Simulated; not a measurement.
# Mn2Ga2S4, a composed functional: a self-consistent calculation at fixed positions

Program: an electronic-structure code (development build), plane waves with its own PAW datasets. The cell is a known structure type with other elements put in, at an estimated volume. It was generated, and needn't be a real material.

## Input

Lengths are in Å, energies in eV and positions fractional. Keys for the starting density, mixing and convergence are left out.

```yaml
crystal:
  lattice:
    - [0.0, 5.39774756, 0.0]
    - [5.39774756, 0.0, 0.0]
    - [2.69887428, 2.69887428, -5.28577809]
  atoms:
    - { symbol: Mn, position: [0.0, 0.0, 0.0] }
    - { symbol: Mn, position: [0.75, 0.25, 0.5] }
    - { symbol: Ga, position: [0.5, 0.5, 0.0] }
    - { symbol: Ga, position: [0.25, 0.75, 0.5] }
    - { symbol: S, position: [0.375, 0.397, 0.75] }
    - { symbol: S, position: [0.603, 0.125, 0.25] }
    - { symbol: S, position: [0.875, 0.853, 0.75] }
    - { symbol: S, position: [0.147, 0.625, 0.25] }
kpoints:
  mp_grid: { grid: [4, 4, 4], shift: [0.0, 0.0, 0.0] }
magnetization:
  spin_polarized: false
scf:
  occupations: { method: methfessel_paxton, width: 0.1132 }
  lower_state_search: "off"
hamiltonian:
  pseudopotentials: { kind: paw }
  xc: { exchange: { rpbe: 0.29, pbe: 0.71 }, correlation: pbe }
basis:
  ecutwfc: 420
```

## Result

- Free energy: -18982.1195 eV per cell, -2372.7649 eV per atom (its zero depends on the PAW datasets)
- Energy extrapolated to zero smearing: -18982.1203 eV per cell
- Valence electrons: 80
- k-points at the start of the run: 13
- Spin: not polarised

Electrons near each atom are the smooth valence density's integral over a sphere (radii in Å: Mn 1.40, Ga 1.40, S 1.32). The spheres may overlap, only waves up to 11 Å⁻¹ are summed, and the values aren't ionic charges.

| Atom | Electrons |
|---|---|
| Mn 1 | 14.38 |
| Mn 2 | 14.38 |
| Ga 3 | 12.49 |
| Ga 4 | 12.49 |
| S 5 | 5.51 |
| S 6 | 5.51 |
| S 7 | 5.51 |
| S 8 | 5.51 |

Long-wave Fourier components of the smooth valence density, as its integral over the cell times exp(-iG·r), in electrons:

| h k l | d, Å | Re | Im |
|---|---|---|---|
| 0 1 0 | 4.807 | 1.03 | -1.03 |
| 0 1 1 | 4.807 | 1.03 | 1.03 |
| 1 0 0 | 4.807 | 1.03 | 1.03 |
| 1 0 1 | 4.807 | 1.03 | -1.03 |
| 1 1 2 | 3.094 | 39.5 | -10.9 |
| 1 -1 1 | 3.094 | 39.5 | 10.9 |
| 1 -1 -1 | 3.094 | 39.5 | -10.9 |
| 1 1 0 | 3.094 | 39.5 | 10.9 |
| 0 1 2 | 2.951 | 1.88 | -1.88 |
| 0 1 -1 | 2.951 | 1.88 | 1.88 |
| 1 0 2 | 2.951 | 1.88 | 1.88 |
| 1 0 -1 | 2.951 | 1.88 | -1.88 |
| 0 2 1 | 2.699 | 28.2 | 0.00 |
| 2 0 1 | 2.699 | 28.2 | 0.00 |

This state isn't known to be the ground state.
